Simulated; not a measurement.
# GeSrO8P2, r2SCAN: a self-consistent calculation at fixed positions

Program: an electronic-structure code (development build), plane waves with its own PAW datasets. The cell is a crystal's, with a point defect. It was generated, and needn't be a real material. It carries a charge of -2 e.

## Input

Lengths are in Å, energies in eV and positions fractional. Keys for the starting density, mixing and convergence are left out.

```yaml
crystal:
  lattice:
    - [3.990718, 2.57781, 0.089481]
    - [3.965265, -2.538323, 0.043006]
    - [0.403559, -0.064617, -7.576776]
  atoms:
    - { symbol: Ge, position: [0.002471, 0.004806, 0.001812] }
    - { symbol: Sr, position: [0.992029, 0.024312, 0.500699] }
    - { symbol: O, position: [0.368442, 0.350539, 0.79302] }
    - { symbol: P, position: [0.619857, 0.629693, 0.20302] }
    - { symbol: O, position: [0.235849, 0.239502, 0.952279] }
    - { symbol: O, position: [0.773489, 0.770358, 0.04456] }
    - { symbol: O, position: [0.304712, 0.300111, 0.610922] }
    - { symbol: O, position: [0.686949, 0.695714, 0.389039] }
    - { symbol: P, position: [0.734435, 0.223937, 0.807412] }
    - { symbol: O, position: [0.759918, 0.285098, 0.183732] }
    - { symbol: O, position: [0.282642, 0.766178, 0.183113] }
    - { symbol: O, position: [0.245282, 0.72266, 0.81614] }
kpoints:
  mp_grid: { grid: [4, 4, 3], shift: [0.0, 0.5, 0.5] }
magnetization:
  spin_polarized: false
scf:
  occupations: { method: fermi_dirac, width: 0.0473 }
  lower_state_search: "off"
hamiltonian:
  pseudopotentials: { kind: paw }
  xc: r2scan
total_charge: -2
basis:
  ecutwfc: 500
```

## Result

- Free energy: -13897.8003 eV per cell, -1158.1500 eV per atom (its zero depends on the PAW datasets)
- Energy extrapolated to zero smearing: -13897.7936 eV per cell
- Valence electrons: 84
- k-points at the start of the run: 24
- Spin: not polarised

Electrons near each atom are the smooth valence density's integral over a sphere (radii in Å: Ge 1.40, Sr 1.40, O 0.95, P 1.39). The spheres may overlap, only waves up to 11 Å⁻¹ are summed, and the values aren't ionic charges.

| Atom | Electrons |
|---|---|
| Ge 1 | 14.67 |
| Sr 2 | 8.16 |
| O 3 | 5.99 |
| P 4 | 10.14 |
| O 5 | 5.78 |
| O 6 | 5.92 |
| O 7 | 5.72 |
| O 8 | 5.95 |
| P 9 | 6.29 |
| O 10 | 6.08 |
| O 11 | 6.10 |
| O 12 | 5.71 |

Long-wave Fourier components of the smooth valence density, as the integral over the cell of the density times exp(-iG·r), in electrons:

| h k l | d, Å | Re | Im |
|---|---|---|---|
| 0 0 1 | 7.582 | 17.9 | 0.52 |
| 1 0 0 | 4.323 | 8.99 | -3.62 |
| 0 1 0 | 4.281 | 9.45 | -1.12 |
| 1 1 0 | 3.976 | 15.6 | 0.03 |
| 0 0 2 | 3.791 | 8.61 | -0.98 |
| 0 1 1 | 3.784 | 18.9 | 0.24 |
| 1 0 1 | 3.764 | 22.9 | -2.67 |
| 1 0 -1 | 3.748 | -8.65 | -1.22 |
| 0 1 -1 | 3.674 | -5.28 | 2.14 |
| 1 1 1 | 3.575 | -6.07 | -2.12 |
| 1 1 -1 | 3.469 | 21.2 | 3.98 |
| 0 1 2 | 2.888 | 13.9 | -1.93 |
| 1 0 2 | 2.857 | 18.3 | 2.47 |
| 1 0 -2 | 2.843 | 16.5 | 4.22 |

This state isn't known to be the ground state.
